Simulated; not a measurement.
# NiLi2Ir, PBE with spin-orbit coupling: a self-consistent calculation at fixed positions

Program: an electronic-structure code (development build), plane waves with its own PAW datasets. The cell is a known structure type with other elements put in, then strained and with its atoms displaced. It was generated, and needn't be a real material.

## Input

Lengths are in Å, energies in eV and positions fractional. Keys for the starting density, mixing and convergence are left out.

```yaml
crystal:
  lattice:
    - [0.064829, 2.961279, 2.93446]
    - [2.963858, 0.122427, 2.876863]
    - [3.035369, 2.975192, 0.050916]
  atoms:
    - { symbol: Ni, position: [0.995717, 0.997125, 0.009298] }
    - { symbol: Li, position: [0.259205, 0.240832, 0.25868] }
    - { symbol: Li, position: [0.751779, 0.755707, 0.74723] }
    - { symbol: Ir, position: [0.496788, 0.500058, 0.481149] }
kpoints:
  mp_grid: { grid: [5, 6, 5], shift: [0.5, 0.0, 0.5] }
magnetization:
  noncollinear: true
  spin_orbit: true
scf:
  occupations: { method: gaussian, width: 0.0353 }
hamiltonian:
  pseudopotentials: { kind: paw_fr }
  xc: pbe
basis:
  ecutwfc: 420
```

## Result

- Free energy: -18215.7672 eV per cell, -4553.9418 eV per atom (its zero depends on the PAW datasets)
- Energy extrapolated to zero smearing: -18215.7658 eV per cell
- Valence electrons: 41
- k-points at the start of the run: 76
- Spin: spinor wavefunctions, with every site's spin moment under 0.01 μB

Electrons near each atom are the smooth valence density's integral over a sphere (radii in Å: Ni 1.38, Li 1.40, Ir 1.40). The spheres may overlap, only waves up to 11 Å⁻¹ are summed, and the values aren't ionic charges.

| Atom | Electrons |
|---|---|
| Ni 1 | 17.39 |
| Li 2 | 3.50 |
| Li 3 | 3.52 |
| Ir 4 | 15.78 |

Long-wave Fourier components of the smooth valence density, as its integral over the cell times exp(-iG·r), in electrons:

| h k l | d, Å | Re | Im |
|---|---|---|---|
| 1 1 1 | 3.460 | 3.33 | -1.77 |
| 0 0 1 | 3.378 | 3.17 | -2.16 |
| 1 0 0 | 3.361 | 3.18 | 0.17 |
| 0 1 0 | 3.272 | 3.56 | 0.26 |
| 0 1 1 | 2.965 | 19.4 | 0.65 |
| 1 0 1 | 2.903 | 19.1 | 1.12 |
| 1 1 0 | 2.879 | 19.1 | 0.88 |
| 1 1 2 | 2.124 | 20.2 | 0.63 |
| 2 1 1 | 2.084 | 19.9 | 0.88 |
| 1 0 -1 | 2.069 | 19.8 | 0.28 |
| 1 2 1 | 2.062 | 19.7 | 0.78 |
| 1 -1 0 | 2.028 | 19.4 | 0.08 |
| 0 1 -1 | 2.007 | 19.1 | 0.21 |
| 1 2 2 | 1.808 | 5.08 | -1.69 |

This state isn't known to be the ground state.
